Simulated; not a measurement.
# La2F2O2Te, PBE with spin-orbit coupling: a self-consistent calculation at fixed positions

Program: an electronic-structure code (development build), plane waves with its own PAW datasets. The cell is a crystal's, with a point defect. It was generated, and needn't be a real material.

## Input

Lengths are in Å, energies in eV and positions fractional. Keys for the starting density, mixing and convergence are left out.

```yaml
crystal:
  lattice:
    - [2.275042, 3.870006, 0.001534]
    - [-2.259702, 3.861149, 0.011087]
    - [-0.021, -2.564934, 7.534544]
  atoms:
    - { symbol: La, position: [0.193914, 0.29367, 0.718383] }
    - { symbol: La, position: [0.725792, 0.782758, 0.30632] }
    - { symbol: F, position: [0.369618, 0.367739, 0.118792] }
    - { symbol: F, position: [0.611622, 0.630143, 0.893194] }
    - { symbol: O, position: [0.129458, 0.084257, 0.3517] }
    - { symbol: O, position: [0.859408, 0.863872, 0.655324] }
    - { symbol: Te, position: [0.044968, 0.019156, 0.083299] }
kpoints:
  mp_grid: { grid: [5, 5, 3], shift: [0.0, 0.5, 0.5] }
magnetization:
  noncollinear: true
  spin_orbit: true
scf:
  occupations: { method: cold, width: 0.1153 }
hamiltonian:
  pseudopotentials: { kind: paw_fr }
  xc: pbe
total_charge: -2
basis:
  ecutwfc: 420
```

## Result

- Free energy: -22228.9493 eV per cell, -3175.5642 eV per atom (its zero depends on the PAW datasets)
- Energy extrapolated to zero smearing: -22228.9509 eV per cell
- Valence electrons: 66
- k-points at the start of the run: 38
- Spin: spinor wavefunctions, with every site's spin moment under 0.01 μB

Electrons near each atom are the smooth valence density's integral over a sphere (radii in Å: La 1.40, F 0.96, O 0.95, Te 1.40). The spheres may overlap, only waves up to 11 Å⁻¹ are summed, and the values aren't ionic charges.

| Atom | Electrons |
|---|---|
| La 1 | 8.27 |
| La 2 | 8.43 |
| F 3 | 6.72 |
| F 4 | 6.69 |
| O 5 | 5.72 |
| O 6 | 5.62 |
| Te 7 | 14.56 |

Long-wave Fourier components of the smooth valence density, as its integral over the cell times exp(-iG·r), in electrons:

| h k l | d, Å | Re | Im |
|---|---|---|---|
| 0 0 1 | 7.539 | 11.3 | -7.13 |
| 1 0 0 | 3.859 | 9.92 | -2.97 |
| 0 1 0 | 3.851 | 10.3 | 0.14 |
| 1 1 -1 | 3.808 | 13.5 | 2.32 |
| 0 0 2 | 3.769 | -5.09 | -8.40 |
| 1 0 -1 | 3.705 | 1.73 | -0.88 |
| 0 1 -1 | 3.685 | 0.31 | 6.10 |
| 1 1 0 | 3.661 | -0.50 | -4.36 |
| 0 1 1 | 3.221 | -3.93 | -9.62 |
| 1 0 1 | 3.217 | -5.46 | -6.01 |
| 1 1 -2 | 3.186 | -4.01 | 3.51 |
| 1 0 -2 | 2.965 | 7.81 | 7.99 |
| 0 1 -2 | 2.948 | 9.17 | 5.99 |
| 1 1 1 | 2.943 | 7.82 | -8.71 |

This state isn't known to be the ground state.
